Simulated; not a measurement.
# Ru3LuB2, r2SCAN with spin-orbit coupling: a self-consistent calculation at fixed positions

Program: an electronic-structure code (development build), plane waves with its own PAW datasets. The cell matches entry 4331427 of the Crystallography Open Database, at 0.973 times its volume per atom.

## Input

Lengths are in Å, energies in eV and positions fractional. Keys for the starting density, mixing and convergence are left out.

```yaml
crystal:
  lattice:
    - [2.69485, 4.667615, 0.0]
    - [-2.69485, 4.667615, 0.0]
    - [0.0, 0.0, 2.988663]
  atoms:
    - { symbol: Ru, position: [0.5, 0.5, 0.5] }
    - { symbol: Ru, position: [0.5, 0.0, 0.5] }
    - { symbol: Ru, position: [0.0, 0.5, 0.5] }
    - { symbol: Lu, position: [0.0, 0.0, 0.0] }
    - { symbol: B, position: [0.3333, 0.3334, 0.0] }
    - { symbol: B, position: [0.6666, 0.6667, 0.0] }
kpoints:
  mp_grid: { grid: [4, 4, 6], shift: [0.0, 0.0, 0.5] }
magnetization:
  noncollinear: true
  spin_orbit: true
scf:
  occupations: { method: fermi_dirac, width: 0.0504 }
hamiltonian:
  pseudopotentials: { kind: paw_fr }
  xc: r2scan
basis:
  ecutwfc: 500
```

## Result

- Free energy: -32687.6453 eV per cell, -5447.9409 eV per atom (its zero depends on the PAW datasets)
- Energy extrapolated to zero smearing: -32687.6286 eV per cell
- Valence electrons: 79
- k-points at the start of the run: 21
- Spin: spinor wavefunctions, with every site's spin moment under 0.01 μB

Electrons near each atom are the smooth valence density's integral over a sphere (radii in Å: Ru 1.40, Lu 1.40, B 1.15). The spheres may overlap, only waves up to 11 Å⁻¹ are summed, and the values aren't ionic charges.

| Atom | Electrons |
|---|---|
| Ru 1 | 15.67 |
| Ru 2 | 15.66 |
| Ru 3 | 15.66 |
| Lu 4 | 22.97 |
| B 5 | 3.28 |
| B 6 | 3.28 |

Long-wave Fourier components of the smooth valence density, as its integral over the cell times exp(-iG·r), in electrons:

| h k l | d, Å | Re | Im |
|---|---|---|---|
| 0 1 0 | 4.668 | 5.90 | 0.00 |
| 1 0 0 | 4.668 | 5.90 | 0.00 |
| 1 1 0 | 4.668 | 5.90 | 0.00 |
| 0 0 1 | 2.989 | -8.99 | 0.00 |
| 1 -1 0 | 2.695 | 9.49 | 0.00 |
| 1 2 0 | 2.695 | 9.49 | 0.00 |
| 2 1 0 | 2.695 | 9.49 | 0.00 |
| 0 1 1 | 2.517 | 22.3 | 0.00 |
| 0 1 -1 | 2.517 | 22.3 | 0.00 |
| 1 0 1 | 2.517 | 22.3 | 0.00 |
| 1 0 -1 | 2.517 | 22.3 | 0.00 |
| 1 1 1 | 2.517 | 22.3 | 0.00 |
| 1 1 -1 | 2.517 | 22.3 | 0.00 |
| 0 2 0 | 2.334 | 35.3 | 0.00 |

This state isn't known to be the ground state.
